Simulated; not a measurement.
# NiCl2, HSE06: a self-consistent calculation at fixed positions

Program: an electronic-structure code (development build), plane waves with its own PAW datasets. The cell is a known structure type with other elements put in, then strained and with its atoms displaced. It was generated, and needn't be a real material.

## Input

Lengths are in Å, energies in eV and positions fractional. Keys for the starting density, mixing and convergence are left out.

```yaml
crystal:
  lattice:
    - [1.734585, 3.039385, -0.014119]
    - [-1.695164, 3.016625, -0.002989]
    - [-0.018418, -0.016345, 5.732134]
  atoms:
    - { symbol: Ni, position: [0.995544, 0.988732, 0.982177], spin: 2.0 }
    - { symbol: Cl, position: [0.313966, 0.351655, 0.252479], spin: 0.0 }
    - { symbol: Cl, position: [0.805633, 0.498204, 0.732243], spin: 0.0 }
kpoints:
  mp_grid: { grid: [4, 4, 2], shift: [0, 0, 0] }
magnetization:
  spin_polarized: true
scf:
  occupations: { method: fermi_dirac, width: 0.0361 }
hamiltonian:
  pseudopotentials: { kind: paw }
  xc: hse06
basis:
  ecutwfc: 420
```

## Result

The hybrid ran on the mesh above. Its free energy and density were then corrected to a 6×6×3 mesh, by adding the change that a PBE run showed between the two meshes.

- Free energy: -8000.8480 eV per cell, -2666.9493 eV per atom (its zero depends on the PAW datasets)
- Valence electrons: 32
- k-points at the start of the run: 20
- Spin: collinear
- Total spin moment of the cell: about 2.0 μB

Electrons near each atom are the smooth valence density's integral over a sphere (radii in Å: Ni 1.38, Cl 1.28). The spheres may overlap, only waves up to 11 Å⁻¹ are summed, and the values aren't ionic charges. The spin moments are the program's own, from other spheres that don't overlap.

| Atom | Electrons | Spin moment, μB |
|---|---|---|
| Ni 1 | 17.19 | 1.65 |
| Cl 2 | 6.23 | 0.14 |
| Cl 3 | 6.34 | 0.10 |

Long-wave Fourier components of the smooth valence density, as its integral over the cell times exp(-iG·r), in electrons:

| h k l | d, Å | Re | Im |
|---|---|---|---|
| 0 0 1 | 5.732 | 15.4 | 1.77 |
| 1 1 0 | 3.028 | 10.4 | 1.02 |
| 1 0 0 | 3.001 | 13.3 | 0.45 |
| 0 1 0 | 2.967 | 7.76 | -1.92 |
| 0 0 2 | 2.866 | 6.31 | 2.30 |
| 1 1 -1 | 2.683 | 7.50 | -0.42 |
| 1 1 1 | 2.671 | 17.7 | 3.43 |
| 1 0 -1 | 2.668 | 17.9 | -3.43 |
| 1 0 1 | 2.650 | 7.10 | 3.64 |
| 0 1 1 | 2.638 | 10.4 | 1.13 |
| 0 1 -1 | 2.632 | 15.0 | 0.62 |
| 1 1 -2 | 2.087 | 12.4 | -1.35 |
| 1 0 -2 | 2.081 | 10.5 | -2.03 |
| 1 1 2 | 2.076 | 11.2 | 3.64 |

This state isn't known to be the ground state.
